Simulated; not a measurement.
# Zn2AgAuCl6, a composed functional: a self-consistent calculation at fixed positions

Program: an electronic-structure code (development build), plane waves with its own PAW datasets. The cell is a known structure type with other elements put in, at an estimated volume. It was generated, and needn't be a real material.

## Input

Lengths are in Å, energies in eV and positions fractional. Keys for the starting density, mixing and convergence are left out.

```yaml
crystal:
  lattice:
    - [0.0, 4.846344, 4.846344]
    - [4.846344, 0.0, 4.846344]
    - [4.846344, 4.846344, 0.0]
  atoms:
    - { symbol: Zn, position: [0.25, 0.25, 0.25] }
    - { symbol: Zn, position: [0.75, 0.75, 0.75] }
    - { symbol: Ag, position: [0.5, 0.5, 0.5] }
    - { symbol: Au, position: [0.0, 0.0, 0.0] }
    - { symbol: Cl, position: [0.76, 0.24, 0.24] }
    - { symbol: Cl, position: [0.24, 0.76, 0.24] }
    - { symbol: Cl, position: [0.24, 0.76, 0.76] }
    - { symbol: Cl, position: [0.76, 0.24, 0.76] }
    - { symbol: Cl, position: [0.24, 0.24, 0.76] }
    - { symbol: Cl, position: [0.76, 0.76, 0.24] }
kpoints:
  mp_grid: { grid: [2, 2, 2], shift: [0, 0, 0] }
magnetization:
  spin_polarized: false
scf:
  occupations: { method: fermi_dirac }
hamiltonian:
  pseudopotentials: { kind: paw }
  xc: { preset: r2scan0, exx: 0.229 }
basis:
  ecutwfc: 500
```

## Result

The hybrid ran on the mesh above. Its free energy and density were then corrected to a 3×3×3 mesh, by adding the change that an r2SCAN run showed between the two meshes.

- Free energy: -33913.0472 eV per cell, -3391.3047 eV per atom (its zero depends on the PAW datasets)
- Valence electrons: 104
- k-points at the start of the run: 3
- Spin: not polarised

Electrons near each atom are the smooth valence density's integral over a sphere (radii in Å: Zn 1.40, Ag 1.40, Au 1.40, Cl 1.28). The spheres may overlap, only waves up to 11 Å⁻¹ are summed, and the values aren't ionic charges.

| Atom | Electrons |
|---|---|
| Zn 1 | 10.56 |
| Zn 2 | 10.56 |
| Ag 3 | 18.08 |
| Au 4 | 18.23 |
| Cl 5 | 6.29 |
| Cl 6 | 6.29 |
| Cl 7 | 6.29 |
| Cl 8 | 6.29 |
| Cl 9 | 6.29 |
| Cl 10 | 6.29 |

Long-wave Fourier components of the smooth valence density, as its integral over the cell times exp(-iG·r), in electrons:

| h k l | d, Å | Re | Im |
|---|---|---|---|
| 0 0 1 | 5.596 | 1.73 | 0.00 |
| 0 1 0 | 5.596 | 1.73 | 0.00 |
| 1 0 0 | 5.596 | 1.73 | 0.00 |
| 1 1 1 | 5.596 | 1.73 | 0.00 |
| 0 1 1 | 4.846 | 21.9 | 0.00 |
| 1 0 1 | 4.846 | 21.9 | 0.00 |
| 1 1 0 | 4.846 | 21.9 | 0.00 |
| 1 2 1 | 3.427 | 36.2 | 0.00 |
| 2 1 1 | 3.427 | 36.2 | 0.00 |
| 0 1 -1 | 3.427 | 36.2 | 0.00 |
| 1 0 -1 | 3.427 | 36.2 | 0.00 |
| 1 1 2 | 3.427 | 36.2 | 0.00 |
| 1 -1 0 | 3.427 | 36.2 | 0.00 |
| 1 1 -1 | 2.922 | -1.46 | 0.00 |

This state isn't known to be the ground state.
